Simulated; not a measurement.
# Ba2Zn2P2F2, a composed functional: a self-consistent calculation at fixed positions

Program: an electronic-structure code (development build), plane waves with its own PAW datasets. The cell matches entry 7203812 of the Crystallography Open Database, at 1.046 times its volume per atom.

## Input

Lengths are in Å, energies in eV and positions fractional. Keys for the starting density, mixing and convergence are left out.

```yaml
crystal:
  lattice:
    - [4.218395, 0.0, 0.0]
    - [0.0, 4.218395, 0.0]
    - [0.0, 0.0, 9.598632]
  atoms:
    - { symbol: Ba, position: [0.25, 0.25, 0.33177] }
    - { symbol: Ba, position: [0.75, 0.75, 0.66823] }
    - { symbol: Zn, position: [0.25, 0.75, 0.0] }
    - { symbol: Zn, position: [0.75, 0.25, 0.0] }
    - { symbol: P, position: [0.75, 0.75, 0.1491] }
    - { symbol: P, position: [0.25, 0.25, 0.8509] }
    - { symbol: F, position: [0.25, 0.75, 0.5] }
    - { symbol: F, position: [0.75, 0.25, 0.5] }
kpoints:
  mp_grid: { grid: [4, 4, 2], shift: [0.5, 0.5, 0.5] }
magnetization:
  spin_polarized: false
scf:
  occupations: { method: fermi_dirac, width: 0.0223 }
  lower_state_search: "off"
hamiltonian:
  pseudopotentials: { kind: paw }
  xc: { exchange: { b88: 0.29, slater: 0.71 }, correlation: pbe }
basis:
  ecutwfc: 420
```

## Result

- Free energy: -21115.4654 eV per cell, -2639.4332 eV per atom (its zero depends on the PAW datasets)
- Energy extrapolated to zero smearing: -21115.4654 eV per cell
- Valence electrons: 68
- k-points at the start of the run: 3
- Spin: not polarised

Electrons near each atom are the smooth valence density's integral over a sphere (radii in Å: Ba 1.40, Zn 1.40, P 1.39, F 0.96). The spheres may overlap, only waves up to 11 Å⁻¹ are summed, and the values aren't ionic charges.

| Atom | Electrons |
|---|---|
| Ba 1 | 7.33 |
| Ba 2 | 7.33 |
| Zn 3 | 11.25 |
| Zn 4 | 11.25 |
| P 5 | 4.45 |
| P 6 | 4.45 |
| F 7 | 6.66 |
| F 8 | 6.66 |

Long-wave Fourier components of the smooth valence density, as its integral over the cell times exp(-iG·r), in electrons:

| h k l | d, Å | Re | Im |
|---|---|---|---|
| 0 0 1 | 9.599 | 6.01 | 0.00 |
| 0 0 2 | 4.799 | 24.8 | 0.00 |
| 0 1 1 | 3.862 | -4.21 | 0.00 |
| 0 1 -1 | 3.862 | 4.21 | 0.00 |
| 1 0 1 | 3.862 | -4.21 | 0.00 |
| 1 0 -1 | 3.862 | 4.21 | 0.00 |
| 0 0 3 | 3.200 | 9.79 | 0.00 |
| 0 1 2 | 3.168 | 10.2 | 0.00 |
| 0 1 -2 | 3.168 | -10.2 | 0.00 |
| 1 0 2 | 3.168 | 10.2 | 0.00 |
| 1 0 -2 | 3.168 | -10.2 | 0.00 |
| 1 1 0 | 2.983 | 17.4 | 0.00 |
| 1 -1 0 | 2.983 | -17.4 | 0.00 |
| 1 1 1 | 2.849 | 6.85 | 0.00 |

This state isn't known to be the ground state.
